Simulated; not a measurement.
# Li15F16, PBEsol: a self-consistent calculation at fixed positions

Program: an electronic-structure code (development build), plane waves with its own PAW datasets. The cell is a crystal's, with a point defect. It was generated, and needn't be a real material.

## Input

Lengths are in Å, energies in eV and positions fractional. Keys for the starting density, mixing and convergence are left out.

```yaml
crystal:
  lattice:
    - [-4.09043979, 4.09043979, 4.09043979]
    - [4.09043979, -4.09043979, 4.09043979]
    - [4.09043979, 4.09043979, -4.09043979]
  atoms:
    - { symbol: Li, position: [0.0, 0.25, 0.75] }
    - { symbol: Li, position: [0.0, 0.5, 0.5] }
    - { symbol: Li, position: [0.0, 0.75, 0.25] }
    - { symbol: Li, position: [0.25, 0.0, 0.75] }
    - { symbol: Li, position: [0.25, 0.25, 0.5] }
    - { symbol: Li, position: [0.25, 0.5, 0.25] }
    - { symbol: Li, position: [0.25, 0.75, 0.0] }
    - { symbol: Li, position: [0.5, 0.0, 0.5] }
    - { symbol: Li, position: [0.5, 0.25, 0.25] }
    - { symbol: Li, position: [0.5, 0.5, 0.0] }
    - { symbol: Li, position: [0.5, 0.75, 0.75] }
    - { symbol: Li, position: [0.75, 0.0, 0.25] }
    - { symbol: Li, position: [0.75, 0.25, 0.0] }
    - { symbol: Li, position: [0.75, 0.5, 0.75] }
    - { symbol: Li, position: [0.75, 0.75, 0.5] }
    - { symbol: F, position: [0.5, 0.5, 0.5] }
    - { symbol: F, position: [0.5, 0.75, 0.25] }
    - { symbol: F, position: [0.5, 0.0, 0.0] }
    - { symbol: F, position: [0.5, 0.25, 0.75] }
    - { symbol: F, position: [0.75, 0.5, 0.25] }
    - { symbol: F, position: [0.750393031, 0.750393031, 0.0], spin: 0.1667 }
    - { symbol: F, position: [0.750393031, 0.0, 0.750393031], spin: 0.1667 }
    - { symbol: F, position: [0.75, 0.25, 0.5] }
    - { symbol: F, position: [0.0, 0.5, 0.0] }
    - { symbol: F, position: [0.0, 0.750393031, 0.750393031], spin: 0.1667 }
    - { symbol: F, position: [0.0, 0.0, 0.5] }
    - { symbol: F, position: [0.0, 0.249606969, 0.249606969], spin: 0.1667 }
    - { symbol: F, position: [0.25, 0.5, 0.75] }
    - { symbol: F, position: [0.25, 0.75, 0.5] }
    - { symbol: F, position: [0.249606969, 0.0, 0.249606969], spin: 0.1667 }
    - { symbol: F, position: [0.249606969, 0.249606969, 0.0], spin: 0.1667 }
kpoints:
  mp_grid: { grid: [3, 3, 3], shift: [0.0, 0.0, 0.0] }
magnetization:
  spin_polarized: true
scf:
  occupations: { method: fermi_dirac }
hamiltonian:
  pseudopotentials: { kind: paw }
  xc: pbesol
basis:
  ecutwfc: 420
```

## Result

- Free energy: -15894.8183 eV per cell, -512.7361 eV per atom (its zero depends on the PAW datasets)
- Energy extrapolated to zero smearing: -15894.6475 eV per cell
- Valence electrons: 157
- k-points at the start of the run: 4
- Spin: collinear, with every site's spin moment under 0.01 μB

Electrons near each atom are the smooth valence density's integral over a sphere (radii in Å: Li 1.40, F 0.96). The spheres may overlap, only waves up to 11 Å⁻¹ are summed, and the values aren't ionic charges.

| Atom | Electrons |
|---|---|
| Li 1 | 3.42 |
| Li 2 | 3.43 |
| Li 3 | 3.42 |
| Li 4 | 3.42 |
| Li 5 | 3.42 |
| Li 6 | 3.42 |
| Li 7 | 3.42 |
| Li 8 | 3.43 |
| Li 9 | 3.42 |
| Li 10 | 3.43 |
| Li 11 | 3.42 |
| Li 12 | 3.42 |
| Li 13 | 3.42 |
| Li 14 | 3.42 |
| Li 15 | 3.42 |
| F 16 | 6.72 |
| F 17 | 6.72 |
| F 18 | 6.72 |
| F 19 | 6.72 |
| F 20 | 6.72 |
| F 21 | 6.66 |
| F 22 | 6.66 |
| F 23 | 6.72 |
| F 24 | 6.72 |
| F 25 | 6.66 |
| F 26 | 6.72 |
| F 27 | 6.66 |
| F 28 | 6.72 |
| F 29 | 6.72 |
| F 30 | 6.66 |
| F 31 | 6.66 |

Long-wave Fourier components of the smooth valence density, as the integral over the cell of the density times exp(-iG·r), in electrons:

| h k l | d, Å | Re | Im |
|---|---|---|---|
| 0 0 1 | 5.785 | -2.32 | 0.00 |
| 0 1 0 | 5.785 | -2.32 | 0.00 |
| 0 1 -1 | 5.785 | -2.32 | 0.00 |
| 1 0 0 | 5.785 | -2.32 | 0.00 |
| 1 0 -1 | 5.785 | -2.32 | 0.00 |
| 1 -1 0 | 5.785 | -2.32 | 0.00 |
| 1 1 -1 | 4.090 | -2.13 | 0.00 |
| 1 -1 1 | 4.090 | -2.13 | 0.00 |
| 1 -1 -1 | 4.090 | -2.13 | 0.00 |
| 0 2 -1 | 3.340 | -1.86 | 0.00 |
| 1 1 0 | 3.340 | -1.86 | 0.00 |
| 1 1 -2 | 3.340 | -1.86 | 0.00 |
| 2 0 -1 | 3.340 | -1.86 | 0.00 |
| 0 1 1 | 3.340 | -1.86 | 0.00 |

This state isn't known to be the ground state.
